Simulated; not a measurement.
# C4La2B4, r2SCAN: a self-consistent calculation at fixed positions

Program: an electronic-structure code (development build), plane waves with its own PAW datasets. The cell matches entry 2107218 of the Crystallography Open Database, at 1.042 times its volume per atom.

## Input

Lengths are in Å, energies in eV and positions fractional. Keys for the starting density, mixing and convergence are left out.

```yaml
crystal:
  lattice:
    - [3.874984, 0.0, 0.0]
    - [0.0, 3.874984, 0.0]
    - [0.0, 0.0, 8.033966]
  atoms:
    - { symbol: C, position: [0.173, 0.5, 0.25] }
    - { symbol: C, position: [0.5, 0.827, 0.75] }
    - { symbol: C, position: [0.827, 0.5, 0.25] }
    - { symbol: C, position: [0.5, 0.173, 0.75] }
    - { symbol: La, position: [0.0, 0.0, 0.0] }
    - { symbol: La, position: [0.0, 0.0, 0.5] }
    - { symbol: B, position: [0.5, 0.226, 0.25] }
    - { symbol: B, position: [0.226, 0.5, 0.75] }
    - { symbol: B, position: [0.5, 0.774, 0.25] }
    - { symbol: B, position: [0.774, 0.5, 0.75] }
kpoints:
  mp_grid: { grid: [5, 5, 3], shift: [0.5, 0.5, 0.0] }
magnetization:
  spin_polarized: false
scf:
  occupations: { method: fermi_dirac }
  lower_state_search: "off"
hamiltonian:
  pseudopotentials: { kind: paw }
  xc: r2scan
basis:
  ecutwfc: 500
```

## Result

- Free energy: -14165.6185 eV per cell, -1416.5619 eV per atom (its zero depends on the PAW datasets)
- Energy extrapolated to zero smearing: -14165.5758 eV per cell
- Valence electrons: 50
- k-points at the start of the run: 12
- Spin: not polarised

Electrons near each atom are the smooth valence density's integral over a sphere (radii in Å: C 1.06, La 1.40, B 1.15). The spheres may overlap, only waves up to 11 Å⁻¹ are summed, and the values aren't ionic charges.

| Atom | Electrons |
|---|---|
| C 1 | 4.50 |
| C 2 | 4.50 |
| C 3 | 4.50 |
| C 4 | 4.50 |
| La 5 | 8.26 |
| La 6 | 8.26 |
| B 7 | 3.37 |
| B 8 | 3.37 |
| B 9 | 3.37 |
| B 10 | 3.37 |

Long-wave Fourier components of the smooth valence density, as the integral over the cell of the density times exp(-iG·r), in electrons:

| h k l | d, Å | Re | Im |
|---|---|---|---|
| 0 0 2 | 4.017 | -7.78 | 0.00 |
| 0 1 0 | 3.875 | 5.15 | 0.00 |
| 1 0 0 | 3.875 | 5.15 | 0.00 |
| 0 1 1 | 3.490 | 0.00 | 3.82 |
| 0 1 -1 | 3.490 | 0.00 | -3.82 |
| 1 0 1 | 3.490 | 0.00 | -3.82 |
| 1 0 -1 | 3.490 | 0.00 | 3.82 |
| 0 1 2 | 2.789 | 11.4 | 0.00 |
| 0 1 -2 | 2.789 | 11.4 | 0.00 |
| 1 0 2 | 2.789 | 11.4 | 0.00 |
| 1 0 -2 | 2.789 | 11.4 | 0.00 |
| 1 1 0 | 2.740 | 1.72 | 0.00 |
| 1 -1 0 | 2.740 | 1.72 | 0.00 |
| 1 1 2 | 2.264 | 7.94 | 0.00 |

This state isn't known to be the ground state.
